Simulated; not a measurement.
# Ag3Fe3Se6, PBE: a self-consistent calculation at fixed positions

Program: an electronic-structure code (development build), plane waves with its own PAW datasets. The cell is a known structure type with other elements put in, at an estimated volume. It was generated, and needn't be a real material. It carries a charge of -1 e.

## Input

Lengths are in Å, energies in eV and positions fractional. Keys for the starting density, mixing and convergence are left out.

```yaml
crystal:
  lattice:
    - [3.592576, 6.222521, 0.0]
    - [-3.592576, 6.222521, 0.0]
    - [0.0, 0.0, 5.37941]
  atoms:
    - { symbol: Ag, position: [0.0, 0.0, 0.0] }
    - { symbol: Fe, position: [0.5, 0.5, 0.5] }
    - { symbol: Fe, position: [0.0, 0.5, 0.5] }
    - { symbol: Fe, position: [0.5, 0.0, 0.5] }
    - { symbol: Se, position: [0.1667, 0.6666, 0.75] }
    - { symbol: Se, position: [0.1667, 0.1667, 0.75] }
    - { symbol: Se, position: [0.6666, 0.1667, 0.75] }
    - { symbol: Se, position: [0.8333, 0.3334, 0.25] }
    - { symbol: Se, position: [0.3334, 0.8333, 0.25] }
    - { symbol: Se, position: [0.8333, 0.8333, 0.25] }
    - { symbol: Ag, position: [0.3333, 0.3334, 0.25] }
    - { symbol: Ag, position: [0.6667, 0.6666, 0.75] }
kpoints:
  mp_grid: { grid: [3, 3, 4], shift: [0.0, 0.0, 0.5] }
magnetization:
  spin_polarized: false
scf:
  occupations: { method: methfessel_paxton, width: 0.1702 }
  lower_state_search: "off"
hamiltonian:
  pseudopotentials: { kind: paw }
  xc: pbe
total_charge: -1
basis:
  ecutwfc: 420
```

## Result

- Free energy: -69011.7345 eV per cell, -5750.9779 eV per atom (its zero depends on the PAW datasets)
- Energy extrapolated to zero smearing: -69011.7332 eV per cell
- Valence electrons: 202
- k-points at the start of the run: 12
- Spin: not polarised

Electrons near each atom are the smooth valence density's integral over a sphere (radii in Å: Ag 1.40, Fe 1.40, Se 1.40). The spheres may overlap, only waves up to 11 Å⁻¹ are summed, and the values aren't ionic charges.

| Atom | Electrons |
|---|---|
| Ag 1 | 18.52 |
| Fe 2 | 15.79 |
| Fe 3 | 15.79 |
| Fe 4 | 15.79 |
| Se 5 | 15.06 |
| Se 6 | 15.06 |
| Se 7 | 15.06 |
| Se 8 | 15.06 |
| Se 9 | 15.06 |
| Se 10 | 15.06 |
| Ag 11 | 18.09 |
| Ag 12 | 18.09 |

Long-wave Fourier components of the smooth valence density, as the integral over the cell of the density times exp(-iG·r), in electrons:

| h k l | d, Å | Re | Im |
|---|---|---|---|
| 0 1 0 | 6.223 | -0.34 | 0.00 |
| 1 0 0 | 6.223 | -0.32 | 0.00 |
| 1 1 0 | 6.223 | -0.32 | 0.00 |
| 0 0 1 | 5.379 | -26.3 | 0.00 |
| 0 1 1 | 4.069 | 24.1 | 0.00 |
| 0 1 -1 | 4.069 | 31.9 | 0.00 |
| 1 0 1 | 4.069 | 24.1 | 0.00 |
| 1 0 -1 | 4.069 | 31.9 | 0.00 |
| 1 1 1 | 4.069 | 31.9 | 0.00 |
| 1 1 -1 | 4.069 | 24.1 | 0.00 |
| 1 2 0 | 3.593 | 5.67 | 0.00 |
| 1 -1 0 | 3.593 | 5.67 | 0.00 |
| 2 1 0 | 3.593 | 5.67 | 0.00 |
| 0 2 0 | 3.111 | 1.70 | 0.00 |

This state isn't known to be the ground state. Spin polarisation was switched off, and a magnetic state may lie much lower.
